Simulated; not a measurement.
# TaO5H5, a composed functional: a self-consistent calculation at fixed positions

Program: an electronic-structure code (development build), plane waves with its own PAW datasets. The system is an isolated atom, molecule or cluster in a periodic box.

## Input

Lengths are in Å, energies in eV and positions fractional. Keys for the starting density, mixing and convergence are left out.

```yaml
crystal:
  lattice:
    - [11.835454, 0.0, 0.0]
    - [0.0, 11.803914, 0.0]
    - [0.0, 0.0, 12.104779]
  atoms:
    - { symbol: Ta, position: [0.493224626, 0.539918585, 0.500876544] }
    - { symbol: O, position: [0.378866659, 0.407460722, 0.539874422] }
    - { symbol: H, position: [0.416382105, 0.338495934, 0.571663108] }
    - { symbol: O, position: [0.566305774, 0.549306113, 0.339590395] }
    - { symbol: H, position: [0.633613455, 0.509238577, 0.330082617] }
    - { symbol: O, position: [0.553333533, 0.661504066, 0.626858289] }
    - { symbol: H, position: [0.611667883, 0.636123088, 0.669917383] }
    - { symbol: O, position: [0.633609229, 0.430919808, 0.541689613] }
    - { symbol: H, position: [0.662406108, 0.386660143, 0.484531252] }
    - { symbol: O, position: [0.360102316, 0.647414265, 0.458565605] }
    - { symbol: H, position: [0.337593892, 0.642596009, 0.373368315] }
kpoints:
  mp_grid: { grid: [1, 1, 1], shift: [0, 0, 0] }
magnetization:
  spin_polarized: false
scf:
  occupations: { method: gaussian, width: 0.0776 }
hamiltonian:
  pseudopotentials: { kind: paw }
  xc:
    exchange: hjs_pbesol
    correlation: pbesol
    exx: { coeff: 0.245, omega: 0.171 }
total_charge: -1
basis:
  ecutwfc: 420
```

## Result

- Free energy: -12732.0153 eV per cell, -1157.4559 eV per atom (its zero depends on the PAW datasets)
- Valence electrons: 49
- k-points at the start of the run: 1
- Spin: not polarised

Electrons near each atom are the smooth valence density's integral over a sphere (radii in Å: Ta 1.40, O 0.95, H 0.66). The spheres may overlap, only waves up to 11 Å⁻¹ are summed, and the values aren't ionic charges.

| Atom | Electrons |
|---|---|
| Ta 1 | 10.96 |
| O 2 | 5.78 |
| H 3 | 0.96 |
| O 4 | 5.84 |
| H 5 | 1.15 |
| O 6 | 5.84 |
| H 7 | 1.20 |
| O 8 | 5.85 |
| H 9 | 1.16 |
| O 10 | 5.73 |
| H 11 | 0.84 |

Long-wave Fourier components of the smooth valence density, as its integral over the cell times exp(-iG·r), in electrons:

| h k l | d, Å | Re | Im |
|---|---|---|---|
| 0 0 1 | 12.105 | -40.8 | 0.57 |
| 1 0 0 | 11.835 | -39.0 | 0.36 |
| 0 1 0 | 11.804 | -38.4 | 9.24 |
| 1 0 1 | 8.463 | 31.3 | 0.98 |
| 1 0 -1 | 8.463 | 33.0 | 2.26 |
| 0 1 1 | 8.451 | 32.9 | -4.83 |
| 0 1 -1 | 8.451 | 31.3 | -7.31 |
| 1 1 0 | 8.358 | 32.1 | -9.97 |
| 1 -1 0 | 8.358 | 29.6 | 6.85 |
| 1 1 1 | 6.878 | -27.9 | 2.00 |
| 1 1 -1 | 6.878 | -27.5 | 9.03 |
| 1 -1 1 | 6.878 | -24.1 | -4.57 |
| 1 -1 -1 | 6.878 | -23.1 | -6.91 |
| 0 0 2 | 6.052 | 23.4 | -3.36 |

This state isn't known to be the ground state.
